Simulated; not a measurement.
# Br3LaV, r2SCANh: a self-consistent calculation at fixed positions

Program: an electronic-structure code (development build), plane waves with its own PAW datasets. The cell is a known structure type with other elements put in, at an estimated volume. It was generated, and needn't be a real material.

## Input

Lengths are in Å, energies in eV and positions fractional. Keys for the starting density, mixing and convergence are left out.

```yaml
crystal:
  lattice:
    - [5.02977108, 0.0, 0.0]
    - [0.0, 5.02977108, 0.0]
    - [0.0, 0.0, 5.02977108]
  atoms:
    - { symbol: Br, position: [0.5, 0.5, 0.0] }
    - { symbol: Br, position: [0.0, 0.5, 0.5] }
    - { symbol: Br, position: [0.5, 0.0, 0.5] }
    - { symbol: La, position: [0.0, 0.0, 0.0] }
    - { symbol: V, position: [0.5, 0.5, 0.5], spin: 2.0 }
kpoints:
  mp_grid: { grid: [2, 2, 2], shift: [0, 0, 0] }
magnetization:
  spin_polarized: true
scf:
  occupations: { method: fermi_dirac }
hamiltonian:
  pseudopotentials: { kind: paw }
  xc: r2scanh
basis:
  ecutwfc: 500
```

## Result

The hybrid ran on the mesh above. Its free energy and density were then corrected to a 4×4×4 mesh, by adding the change that an r2SCAN run showed between the two meshes.

- Free energy: -17563.9527 eV per cell, -3512.7905 eV per atom (its zero depends on the PAW datasets)
- Valence electrons: 45
- Spin: collinear
- Total spin moment of the cell: about 2.3 μB

Electrons near each atom are the smooth valence density's integral over a sphere (radii in Å: Br 1.40, La 1.40, V 1.40). The spheres may overlap, only waves up to 11 Å⁻¹ are summed, and the values aren't ionic charges. The spin moments are the program's own, from other spheres that don't overlap.

| Atom | Electrons | Spin moment, μB |
|---|---|---|
| Br 1 | 6.25 | 0.02 |
| Br 2 | 6.25 | 0.02 |
| Br 3 | 6.26 | 0.02 |
| La 4 | 8.11 | -0.48 |
| V 5 | 12.32 | 2.72 |

Long-wave Fourier components of the smooth valence density, as its integral over the cell times exp(-iG·r), in electrons:

| h k l | d, Å | Re | Im |
|---|---|---|---|
| 0 0 1 | 5.030 | -8.82 | 0.00 |
| 0 1 0 | 5.030 | -8.81 | 0.00 |
| 1 0 0 | 5.030 | -8.82 | 0.00 |
| 0 1 1 | 3.557 | 10.6 | 0.00 |
| 0 1 -1 | 3.557 | 10.6 | 0.00 |
| 1 0 1 | 3.557 | 10.7 | 0.00 |
| 1 0 -1 | 3.557 | 10.7 | 0.00 |
| 1 1 0 | 3.557 | 10.6 | 0.00 |
| 1 -1 0 | 3.557 | 10.6 | 0.00 |
| 1 1 1 | 2.904 | 3.51 | 0.00 |
| 1 1 -1 | 2.904 | 3.51 | 0.00 |
| 1 -1 1 | 2.904 | 3.51 | 0.00 |
| 1 -1 -1 | 2.904 | 3.51 | 0.00 |
| 0 0 2 | 2.515 | 16.1 | 0.00 |

This state isn't known to be the ground state.
